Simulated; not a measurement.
# CsSi, a composed functional: a self-consistent calculation at fixed positions

Program: an electronic-structure code (development build), plane waves with its own PAW datasets. The cell is a known structure type with other elements put in, then strained and with its atoms displaced. It was generated, and needn't be a real material.

## Input

Lengths are in Å, energies in eV and positions fractional. Keys for the starting density, mixing and convergence are left out.

```yaml
crystal:
  lattice:
    - [-0.024639, 3.190839, 3.25811]
    - [3.273184, 0.000449, 3.233022]
    - [3.272217, 3.164783, 0.001417]
  atoms:
    - { symbol: Cs, position: [0.000569, 0.990785, 0.998557] }
    - { symbol: Si, position: [0.516241, 0.484877, 0.48953] }
kpoints:
  mp_grid: { grid: [5, 5, 5], shift: [0.5, 0.5, 0.5] }
magnetization:
  spin_polarized: false
scf:
  occupations: { method: fermi_dirac }
  lower_state_search: "off"
hamiltonian:
  pseudopotentials: { kind: paw }
  xc: { exchange: r2scan, correlation: pbesol }
basis:
  ecutwfc: 500
```

## Result

- Free energy: -6333.9643 eV per cell, -3166.9821 eV per atom (its zero depends on the PAW datasets)
- Energy extrapolated to zero smearing: -6333.9094 eV per cell
- Valence electrons: 13
- k-points at the start of the run: 63
- Spin: not polarised

Electrons near each atom are the smooth valence density's integral over a sphere (radii in Å: Cs 1.40, Si 1.40). The spheres may overlap, only waves up to 11 Å⁻¹ are summed, and the values aren't ionic charges.

| Atom | Electrons |
|---|---|
| Cs 1 | 6.73 |
| Si 2 | 2.92 |

Long-wave Fourier components of the smooth valence density, as its integral over the cell times exp(-iG·r), in electrons:

| h k l | d, Å | Re | Im |
|---|---|---|---|
| 1 0 0 | 3.764 | 2.55 | 0.16 |
| 1 1 1 | 3.727 | 2.51 | 0.17 |
| 0 1 0 | 3.726 | 2.50 | 0.08 |
| 0 0 1 | 3.724 | 2.51 | -0.07 |
| 0 1 1 | 3.285 | 4.81 | 0.45 |
| 1 1 0 | 3.245 | 4.72 | 0.17 |
| 1 0 1 | 3.177 | 4.56 | -0.03 |
| 1 0 -1 | 2.317 | 1.62 | -0.07 |
| 1 2 1 | 2.300 | 1.56 | 0.20 |
| 1 -1 0 | 2.293 | 1.55 | -0.14 |
| 2 1 1 | 2.280 | 1.50 | 0.06 |
| 1 1 2 | 2.275 | 1.49 | 0.12 |
| 0 1 -1 | 2.261 | 1.46 | 0.07 |
| 1 -1 -1 | 1.982 | 0.57 | -0.04 |

This state isn't known to be the ground state.
